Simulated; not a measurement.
# Ta4Te4GaSe4, a composed functional: a self-consistent calculation at fixed positions

Program: an electronic-structure code (development build), plane waves with its own PAW datasets. The cell is a crystal's, with a point defect. It was generated, and needn't be a real material.

## Input

Lengths are in Å, energies in eV and positions fractional. Keys for the starting density, mixing and convergence are left out.

```yaml
crystal:
  lattice:
    - [-0.009611, 5.626509, 5.398094]
    - [5.465674, 0.073136, 5.315347]
    - [5.46863, 5.546718, 0.07018]
  atoms:
    - { symbol: Ta, position: [0.596847, 0.594611, 0.601166] }
    - { symbol: Ta, position: [0.198471, 0.597955, 0.603977] }
    - { symbol: Ta, position: [0.608927, 0.599832, 0.198129] }
    - { symbol: Ta, position: [0.60345, 0.205332, 0.596722] }
    - { symbol: Te, position: [0.868654, 0.868475, 0.872501] }
    - { symbol: Ga, position: [0.409024, 0.864404, 0.871407] }
    - { symbol: Te, position: [0.870406, 0.855494, 0.411695] }
    - { symbol: Te, position: [0.87166, 0.411832, 0.85301] }
    - { symbol: Se, position: [0.368361, 0.363491, 0.370586] }
    - { symbol: Se, position: [0.899354, 0.362932, 0.362609] }
    - { symbol: Se, position: [0.381454, 0.357546, 0.896472] }
    - { symbol: Se, position: [0.363979, 0.905609, 0.36297] }
    - { symbol: Te, position: [0.008994, 0.977974, 0.002769] }
kpoints:
  mp_grid: { grid: [3, 3, 3], shift: [0.5, 0.5, 0.0] }
magnetization:
  spin_polarized: false
scf:
  occupations: { method: fermi_dirac }
  lower_state_search: "off"
hamiltonian:
  pseudopotentials: { kind: paw }
  xc:
    exchange: { pbe: { weight: 1.0, kappa: 1.152, mu: 0.1415 } }
    correlation: pbe
total_charge: 1
basis:
  ecutwfc: 420
```

## Result

- Free energy: -92412.6512 eV per cell, -7108.6655 eV per atom (its zero depends on the PAW datasets)
- Energy extrapolated to zero smearing: -92412.5056 eV per cell
- Valence electrons: 192
- k-points at the start of the run: 14
- Spin: not polarised

Electrons near each atom are the smooth valence density's integral over a sphere (radii in Å: Ta 1.40, Te 1.40, Ga 1.40, Se 1.40). The spheres may overlap, only waves up to 11 Å⁻¹ are summed, and the values aren't ionic charges.

| Atom | Electrons |
|---|---|
| Ta 1 | 11.16 |
| Ta 2 | 11.13 |
| Ta 3 | 11.13 |
| Ta 4 | 11.20 |
| Te 5 | 14.31 |
| Ga 6 | 11.90 |
| Te 7 | 14.20 |
| Te 8 | 14.16 |
| Se 9 | 15.06 |
| Se 10 | 15.14 |
| Se 11 | 15.16 |
| Se 12 | 15.04 |
| Te 13 | 14.45 |

Long-wave Fourier components of the smooth valence density, as its integral over the cell times exp(-iG·r), in electrons:

| h k l | d, Å | Re | Im |
|---|---|---|---|
| 1 0 0 | 6.354 | -8.51 | 9.69 |
| 1 1 1 | 6.339 | -13.7 | -5.45 |
| 0 0 1 | 6.231 | -12.0 | 7.15 |
| 0 1 0 | 6.226 | -12.1 | 7.67 |
| 1 0 1 | 5.548 | 12.5 | 1.10 |
| 0 1 1 | 5.472 | 16.0 | -0.28 |
| 1 1 0 | 5.320 | 13.1 | 3.00 |
| 1 -1 0 | 3.898 | 16.7 | -6.62 |
| 2 1 1 | 3.895 | 16.8 | -2.47 |
| 1 1 2 | 3.894 | 14.7 | 3.73 |
| 1 0 -1 | 3.819 | 15.8 | -0.11 |
| 1 2 1 | 3.810 | 14.9 | 5.42 |
| 0 1 -1 | 3.787 | 15.5 | 4.51 |
| 2 0 1 | 3.357 | 20.3 | 8.21 |

This state isn't known to be the ground state.
